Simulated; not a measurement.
# InF6Mg, PBE: a self-consistent calculation at fixed positions

Program: an electronic-structure code (development build), plane waves with its own PAW datasets. The cell is a known structure type with other elements put in, then strained and with its atoms displaced. It was generated, and needn't be a real material.

## Input

Lengths are in Å, energies in eV and positions fractional. Keys for the starting density, mixing and convergence are left out.

```yaml
crystal:
  lattice:
    - [5.214603, -0.029203, -0.007238]
    - [-2.632592, 4.522737, 0.006877]
    - [0.010632, -3.002182, 4.483376]
  atoms:
    - { symbol: In, position: [0.028053, 0.979262, 0.02903] }
    - { symbol: F, position: [0.219431, 0.897187, 0.750665] }
    - { symbol: F, position: [0.847827, 0.105257, 0.75533] }
    - { symbol: F, position: [0.655037, 0.528445, 0.788556] }
    - { symbol: F, position: [0.708408, 0.114329, 0.256703] }
    - { symbol: F, position: [0.185448, 0.948126, 0.243601] }
    - { symbol: F, position: [0.329747, 0.460923, 0.24621] }
    - { symbol: Mg, position: [0.479311, 0.023062, 0.494283] }
kpoints:
  mp_grid: { grid: [4, 5, 4], shift: [0.0, 0.0, 0.5] }
magnetization:
  spin_polarized: false
scf:
  occupations: { method: fermi_dirac }
  lower_state_search: "off"
hamiltonian:
  pseudopotentials: { kind: paw }
  xc: pbe
basis:
  ecutwfc: 420
```

## Result

- Free energy: -12367.7301 eV per cell, -1545.9663 eV per atom (its zero depends on the PAW datasets)
- Energy extrapolated to zero smearing: -12367.6146 eV per cell
- Valence electrons: 65
- k-points at the start of the run: 40
- Spin: not polarised

Electrons near each atom are the smooth valence density's integral over a sphere (radii in Å: In 1.40, F 0.96, Mg 1.40). The spheres may overlap, only waves up to 11 Å⁻¹ are summed, and the values aren't ionic charges.

| Atom | Electrons |
|---|---|
| In 1 | 14.24 |
| F 2 | 6.83 |
| F 3 | 6.59 |
| F 4 | 6.78 |
| F 5 | 6.69 |
| F 6 | 7.17 |
| F 7 | 6.76 |
| Mg 8 | 10.22 |

Long-wave Fourier components of the smooth valence density, as its integral over the cell times exp(-iG·r), in electrons:

| h k l | d, Å | Re | Im |
|---|---|---|---|
| 0 0 1 | 4.486 | 3.23 | -2.17 |
| 1 -1 0 | 4.302 | 2.13 | -7.01 |
| 0 1 -1 | 4.273 | 4.37 | 5.28 |
| 1 0 0 | 4.259 | 0.38 | -3.70 |
| 1 -1 1 | 3.756 | 21.7 | -1.23 |
| 0 1 0 | 3.748 | 24.2 | -2.49 |
| 1 0 -1 | 3.739 | 24.4 | -1.91 |
| 1 -1 -1 | 2.706 | 9.93 | -1.57 |
| 0 1 -2 | 2.694 | 4.97 | 5.84 |
| 1 0 1 | 2.691 | 4.97 | 2.21 |
| 1 -2 1 | 2.616 | -2.29 | -1.60 |
| 2 -1 0 | 2.607 | -0.61 | -3.43 |
| 1 1 -1 | 2.591 | 1.91 | -4.42 |
| 0 1 1 | 2.312 | -4.90 | 0.12 |

This state isn't known to be the ground state.
